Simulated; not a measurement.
# Sb2Be2Na2, a composed functional: a self-consistent calculation at fixed positions

Program: an electronic-structure code (development build), plane waves with its own PAW datasets. The cell matches entry 7221254 of the Crystallography Open Database, at 1.015 times its volume per atom.

## Input

Lengths are in Å, energies in eV and positions fractional. Keys for the starting density, mixing and convergence are left out.

```yaml
crystal:
  lattice:
    - [4.164709, 0.0, 0.0]
    - [-2.082355, 3.606745, 0.0]
    - [0.0, 0.0, 9.366576]
  atoms:
    - { symbol: Sb, position: [0.3333, 0.6667, 0.25] }
    - { symbol: Sb, position: [0.6666, 0.3333, 0.75] }
    - { symbol: Be, position: [0.3333, 0.6667, 0.75] }
    - { symbol: Be, position: [0.6666, 0.3333, 0.25] }
    - { symbol: Na, position: [0.0, 0.0, 0.0] }
    - { symbol: Na, position: [0.0, 0.0, 0.5] }
kpoints:
  mp_grid: { grid: [5, 5, 2], shift: [0.0, 0.0, 0.0] }
magnetization:
  spin_polarized: false
scf:
  occupations: { method: gaussian, width: 0.0386 }
  lower_state_search: "off"
hamiltonian:
  pseudopotentials: { kind: paw }
  xc: { exchange: b88, correlation: lda }
basis:
  ecutwfc: 420
```

## Result

- Free energy: -16320.8672 eV per cell, -2720.1445 eV per atom (its zero depends on the PAW datasets)
- Energy extrapolated to zero smearing: -16320.8672 eV per cell
- Valence electrons: 52
- k-points at the start of the run: 18
- Spin: not polarised

Electrons near each atom are the smooth valence density's integral over a sphere (radii in Å: Sb 1.40, Be 1.31, Na 1.40). The spheres may overlap, only waves up to 11 Å⁻¹ are summed, and the values aren't ionic charges.

| Atom | Electrons |
|---|---|
| Sb 1 | 13.38 |
| Sb 2 | 13.38 |
| Be 3 | 1.85 |
| Be 4 | 1.85 |
| Na 5 | 8.20 |
| Na 6 | 8.20 |

Long-wave Fourier components of the smooth valence density, as its integral over the cell times exp(-iG·r), in electrons:

| h k l | d, Å | Re | Im |
|---|---|---|---|
| 0 0 2 | 4.683 | -10.9 | 0.00 |
| 0 1 0 | 3.607 | 3.03 | 0.00 |
| 1 0 0 | 3.607 | 3.02 | 0.00 |
| 1 -1 0 | 3.607 | 3.02 | 0.00 |
| 0 1 1 | 3.366 | 15.8 | 0.00 |
| 0 1 -1 | 3.366 | -15.8 | 0.00 |
| 1 0 1 | 3.366 | -15.8 | 0.00 |
| 1 0 -1 | 3.366 | 15.8 | 0.00 |
| 1 -1 1 | 3.366 | 15.8 | 0.00 |
| 1 -1 -1 | 3.366 | -15.8 | 0.00 |
| 0 1 2 | 2.857 | 22.1 | 0.00 |
| 0 1 -2 | 2.857 | 22.1 | 0.00 |
| 1 0 2 | 2.857 | 22.1 | 0.00 |
| 1 0 -2 | 2.857 | 22.1 | 0.00 |

This state isn't known to be the ground state.
